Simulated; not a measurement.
# Co2Se2, PBE0: a self-consistent calculation at fixed positions

Program: an electronic-structure code (development build), plane waves with its own PAW datasets. The cell is a known structure type with other elements put in, then strained and with its atoms displaced. It was generated, and needn't be a real material.

## Input

Lengths are in Å, energies in eV and positions fractional. Keys for the starting density, mixing and convergence are left out.

```yaml
crystal:
  lattice:
    - [1.768627, 3.151786, -0.041739]
    - [-1.890598, 3.222206, -0.029062]
    - [-0.018462, -0.059528, 5.366788]
  atoms:
    - { symbol: Co, position: [0.979968, 0.024735, 0.005738], spin: 3.0 }
    - { symbol: Co, position: [0.998066, 0.002461, 0.510629], spin: -3.0 }
    - { symbol: Se, position: [0.334566, 0.353372, 0.255091] }
    - { symbol: Se, position: [0.663885, 0.664079, 0.75848] }
kpoints:
  mp_grid: { grid: [6, 6, 4], shift: [0, 0, 0] }
magnetization:
  spin_polarized: true
scf:
  occupations: { method: fermi_dirac }
hamiltonian:
  pseudopotentials: { kind: paw }
  xc: pbe0
basis:
  ecutwfc: 420
```

## Result

- Free energy: -21191.5172 eV per cell, -5297.8793 eV per atom (its zero depends on the PAW datasets)
- Energy extrapolated to zero smearing: -21191.5171 eV per cell
- Valence electrons: 66
- k-points at the start of the run: 76
- Spin: collinear
- Total spin moment of the cell: about 0.0 μB

Electrons near each atom are the smooth valence density's integral over a sphere (radii in Å: Co 1.39, Se 1.40). The spheres may overlap, only waves up to 11 Å⁻¹ are summed, and the values aren't ionic charges. The spin moments are the program's own, from other spheres that don't overlap.

| Atom | Electrons | Spin moment, μB |
|---|---|---|
| Co 1 | 16.53 | 2.38 |
| Co 2 | 16.51 | -2.38 |
| Se 3 | 15.33 | 0.00 |
| Se 4 | 15.33 | 0.00 |

Long-wave Fourier components of the smooth valence density, as the integral over the cell of the density times exp(-iG·r), in electrons:

| h k l | d, Å | Re | Im |
|---|---|---|---|
| 0 0 1 | 5.366 | 0.32 | 0.45 |
| 0 1 0 | 3.226 | 12.9 | -1.50 |
| 1 1 0 | 3.185 | 16.1 | 0.06 |
| 1 0 0 | 3.120 | 13.9 | 1.71 |
| 0 1 -1 | 2.770 | 16.9 | -2.26 |
| 1 1 -1 | 2.766 | -18.8 | -0.55 |
| 0 1 1 | 2.759 | -17.3 | 0.37 |
| 1 0 -1 | 2.718 | 17.3 | 1.81 |
| 1 1 1 | 2.712 | 18.2 | -1.64 |
| 0 0 2 | 2.683 | 3.38 | -0.71 |
| 1 0 1 | 2.677 | -17.4 | 2.37 |
| 1 1 -2 | 2.075 | 26.2 | 1.95 |
| 0 1 -2 | 2.067 | 28.9 | 0.62 |
| 0 1 2 | 2.058 | 27.8 | -4.89 |

This state isn't known to be the ground state.
